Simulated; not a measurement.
# Au2Br6Cs2, PBE: a self-consistent calculation at fixed positions

Program: an electronic-structure code (development build), plane waves with its own PAW datasets. The cell is a known structure type with other elements put in, at an estimated volume. It was generated, and needn't be a real material.

## Input

Lengths are in Å, energies in eV and positions fractional. Keys for the starting density, mixing and convergence are left out.

```yaml
crystal:
  lattice:
    - [0.0, 7.675596, 0.0]
    - [7.675596, 0.0, 0.0]
    - [3.837798, 3.837798, -5.5813]
  atoms:
    - { symbol: Au, position: [0.5, 0.5, 0.0] }
    - { symbol: Br, position: [0.225, 0.225, 0.55] }
    - { symbol: Br, position: [0.775, 0.775, 0.45] }
    - { symbol: Cs, position: [0.75, 0.25, 0.5] }
    - { symbol: Cs, position: [0.25, 0.75, 0.5] }
    - { symbol: Br, position: [0.273, 0.273, 0.0] }
    - { symbol: Br, position: [0.273, 0.727, 0.0] }
    - { symbol: Br, position: [0.727, 0.727, 0.0] }
    - { symbol: Br, position: [0.727, 0.273, 0.0] }
    - { symbol: Au, position: [0.0, 0.0, 0.0] }
kpoints:
  mp_grid: { grid: [3, 3, 3], shift: [0.0, 0.0, 0.0] }
magnetization:
  spin_polarized: false
scf:
  occupations: { method: methfessel_paxton, width: 0.0323 }
  lower_state_search: "off"
hamiltonian:
  pseudopotentials: { kind: paw }
  xc: pbe
basis:
  ecutwfc: 420
```

## Result

- Free energy: -54348.1082 eV per cell, -5434.8108 eV per atom (its zero depends on the PAW datasets)
- Energy extrapolated to zero smearing: -54348.1082 eV per cell
- Valence electrons: 98
- k-points at the start of the run: 6
- Spin: not polarised

Electrons near each atom are the smooth valence density's integral over a sphere (radii in Å: Au 1.40, Br 1.40, Cs 1.40). The spheres may overlap, only waves up to 11 Å⁻¹ are summed, and the values aren't ionic charges.

| Atom | Electrons |
|---|---|
| Au 1 | 17.94 |
| Br 2 | 6.09 |
| Br 3 | 6.09 |
| Cs 4 | 6.68 |
| Cs 5 | 6.68 |
| Br 6 | 6.10 |
| Br 7 | 6.10 |
| Br 8 | 6.10 |
| Br 9 | 6.10 |
| Au 10 | 17.74 |

Long-wave Fourier components of the smooth valence density, as its integral over the cell times exp(-iG·r), in electrons:

| h k l | d, Å | Re | Im |
|---|---|---|---|
| 0 1 0 | 6.325 | -1.45 | 0.00 |
| 0 1 1 | 6.325 | -1.45 | 0.00 |
| 1 0 0 | 6.325 | -1.45 | 0.00 |
| 1 0 1 | 6.325 | -1.45 | 0.00 |
| 0 0 1 | 5.581 | 31.3 | 0.00 |
| 1 1 1 | 5.428 | 31.1 | 0.00 |
| 1 -1 0 | 5.428 | 31.1 | 0.00 |
| 1 1 0 | 3.891 | 29.3 | 0.00 |
| 1 1 2 | 3.891 | 29.3 | 0.00 |
| 1 -1 1 | 3.891 | 29.3 | 0.00 |
| 1 -1 -1 | 3.891 | 29.3 | 0.00 |
| 0 2 1 | 3.838 | 29.1 | 0.00 |
| 2 0 1 | 3.838 | 29.1 | 0.00 |
| 0 1 2 | 3.348 | -5.03 | 0.00 |

This state isn't known to be the ground state.
